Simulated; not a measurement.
# Cl4Pt4Mn3, r2SCAN: a self-consistent calculation at fixed positions

Program: an electronic-structure code (development build), plane waves with its own PAW datasets. The cell is a crystal's, with a point defect. It was generated, and needn't be a real material.

## Input

Lengths are in Å, energies in eV and positions fractional. Keys for the starting density, mixing and convergence are left out.

```yaml
crystal:
  lattice:
    - [4.766937, 0.005168, -5.963644]
    - [-2.311583, 3.996275, 0.052323]
    - [4.537756, 0.028527, 5.785757]
  atoms:
    - { symbol: Cl, position: [0.289942, 0.683544, 0.040935], spin: 0.0 }
    - { symbol: Cl, position: [0.774692, 0.664887, 0.533967], spin: 0.0 }
    - { symbol: Cl, position: [0.211797, 0.330266, 0.449064], spin: 0.0 }
    - { symbol: Cl, position: [0.70515, 0.318727, 0.983767], spin: 0.0 }
    - { symbol: Pt, position: [0.022335, 0.662171, 0.304736], spin: 0.0 }
    - { symbol: Pt, position: [0.530584, 0.636249, 0.794489], spin: 0.0 }
    - { symbol: Pt, position: [0.467457, 0.346206, 0.261063], spin: 0.0 }
    - { symbol: Pt, position: [0.942612, 0.262725, 0.677621], spin: 0.0 }
    - { symbol: Mn, position: [0.016789, 0.024434, 0.011545], spin: 4.5 }
    - { symbol: Mn, position: [0.547394, 0.048392, 0.495019], spin: 4.5 }
    - { symbol: Mn, position: [0.215939, 0.978448, 0.730437], spin: 4.5 }
kpoints:
  mp_grid: { grid: [3, 5, 3], shift: [0.5, 0.5, 0.0] }
magnetization:
  spin_polarized: true
scf:
  occupations: { method: fermi_dirac, width: 0.0472 }
hamiltonian:
  pseudopotentials: { kind: paw }
  xc: r2scan
total_charge: -2
basis:
  ecutwfc: 500
```

## Result

- Free energy: -66166.4875 eV per cell, -6015.1352 eV per atom (its zero depends on the PAW datasets)
- Energy extrapolated to zero smearing: -66166.4666 eV per cell
- Valence electrons: 147
- k-points at the start of the run: 23
- Spin: collinear
- Total spin moment of the cell: about 14.1 μB

Electrons near each atom are the smooth valence density's integral over a sphere (radii in Å: Cl 1.28, Pt 1.40, Mn 1.40). The spheres may overlap, only waves up to 11 Å⁻¹ are summed, and the values aren't ionic charges. The spin moments are the program's own, from other spheres that don't overlap.

| Atom | Electrons | Spin moment, μB |
|---|---|---|
| Cl 1 | 6.25 | 0.04 |
| Cl 2 | 6.43 | 0.02 |
| Cl 3 | 6.28 | 0.07 |
| Cl 4 | 6.25 | 0.04 |
| Pt 5 | 16.95 | 0.13 |
| Pt 6 | 16.91 | 0.12 |
| Pt 7 | 17.07 | 0.16 |
| Pt 8 | 17.04 | 0.19 |
| Mn 9 | 13.77 | 4.41 |
| Mn 10 | 13.95 | 4.26 |
| Mn 11 | 13.88 | 4.33 |

Long-wave Fourier components of the smooth valence density, as its integral over the cell times exp(-iG·r), in electrons:

| h k l | d, Å | Re | Im |
|---|---|---|---|
| 1 0 0 | 6.750 | 2.05 | -7.50 |
| 0 0 1 | 6.554 | -10.6 | 9.31 |
| 1 0 -1 | 5.871 | 10.7 | -5.75 |
| 1 -1 0 | 4.330 | 6.97 | -10.8 |
| 0 1 -1 | 4.263 | 0.95 | -8.93 |
| 1 0 1 | 4.034 | 2.00 | -2.78 |
| 1 -1 1 | 4.008 | -6.26 | 7.05 |
| 0 1 0 | 4.005 | 1.56 | -6.71 |
| 2 0 -1 | 3.566 | -5.55 | 14.2 |
| 1 0 -2 | 3.479 | 1.13 | 24.2 |
| 2 0 0 | 3.375 | 38.6 | -9.08 |
| 2 -1 0 | 3.366 | -14.8 | -5.12 |
| 1 -1 -1 | 3.315 | 37.2 | -1.07 |
| 1 1 -1 | 3.302 | -17.2 | -21.1 |

This state isn't known to be the ground state.
